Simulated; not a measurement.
# Mg2Dy3Si4, r2SCAN: a self-consistent calculation at fixed positions

Program: an electronic-structure code (development build), plane waves with its own PAW datasets. The cell is a crystal's, with a point defect. It was generated, and needn't be a real material.

## Input

Lengths are in Å, energies in eV and positions fractional. Keys for the starting density, mixing and convergence are left out.

```yaml
crystal:
  lattice:
    - [7.0992, -0.221903, 0.0151]
    - [-0.221903, 7.097345, -0.025294]
    - [0.008865, -0.014849, 4.025595]
  atoms:
    - { symbol: Mg, position: [0.998361, 0.005408, 0.994539] }
    - { symbol: Mg, position: [0.507396, 0.496029, 0.983857] }
    - { symbol: Dy, position: [0.184492, 0.667642, 0.498937] }
    - { symbol: Dy, position: [0.319677, 0.176175, 0.493019] }
    - { symbol: Dy, position: [0.68085, 0.819902, 0.493911] }
    - { symbol: Si, position: [0.379502, 0.881072, 0.001031] }
    - { symbol: Si, position: [0.116065, 0.386101, 0.008081] }
    - { symbol: Si, position: [0.622154, 0.113407, 0.019753] }
    - { symbol: Si, position: [0.875629, 0.612313, 0.01262] }
kpoints:
  mp_grid: { grid: [3, 3, 5], shift: [0.0, 0.5, 0.0] }
magnetization:
  spin_polarized: false
scf:
  occupations: { method: gaussian, width: 0.0453 }
  lower_state_search: standard
hamiltonian:
  pseudopotentials: { kind: paw }
  xc: r2scan
basis:
  ecutwfc: 500
```

## Result

- Free energy: -38251.5512 eV per cell, -4250.1724 eV per atom (its zero depends on the PAW datasets)
- Energy extrapolated to zero smearing: -38251.5291 eV per cell
- Valence electrons: 96
- k-points at the start of the run: 23
- Spin: not polarised

Electrons near each atom are the smooth valence density's integral over a sphere (radii in Å: Mg 1.40, Dy 1.40, Si 1.40). The spheres may overlap, only waves up to 11 Å⁻¹ are summed, and the values aren't ionic charges.

| Atom | Electrons |
|---|---|
| Mg 1 | 8.96 |
| Mg 2 | 8.98 |
| Dy 3 | 17.93 |
| Dy 4 | 17.90 |
| Dy 5 | 17.91 |
| Si 6 | 3.56 |
| Si 7 | 3.36 |
| Si 8 | 3.35 |
| Si 9 | 3.33 |

Long-wave Fourier components of the smooth valence density, as its integral over the cell times exp(-iG·r), in electrons:

| h k l | d, Å | Re | Im |
|---|---|---|---|
| 1 0 0 | 7.089 | -7.98 | -15.8 |
| 0 1 0 | 7.087 | 6.71 | 15.4 |
| 1 -1 0 | 5.176 | 15.6 | 1.36 |
| 1 1 0 | 4.862 | -11.4 | 12.1 |
| 0 0 1 | 4.026 | -21.2 | -0.82 |
| 2 0 0 | 3.544 | -12.2 | -10.7 |
| 0 2 0 | 3.543 | -8.52 | -12.5 |
| 0 1 -1 | 3.511 | -5.09 | -11.6 |
| 1 0 1 | 3.506 | 6.14 | 13.1 |
| 1 0 -1 | 3.494 | 6.15 | 13.2 |
| 0 1 1 | 3.490 | -5.18 | -13.5 |
| 2 -1 0 | 3.252 | -26.0 | 14.3 |
| 1 -2 0 | 3.252 | 29.8 | 11.3 |
| 1 -1 1 | 3.190 | 8.30 | -0.73 |

This state isn't known to be the ground state.
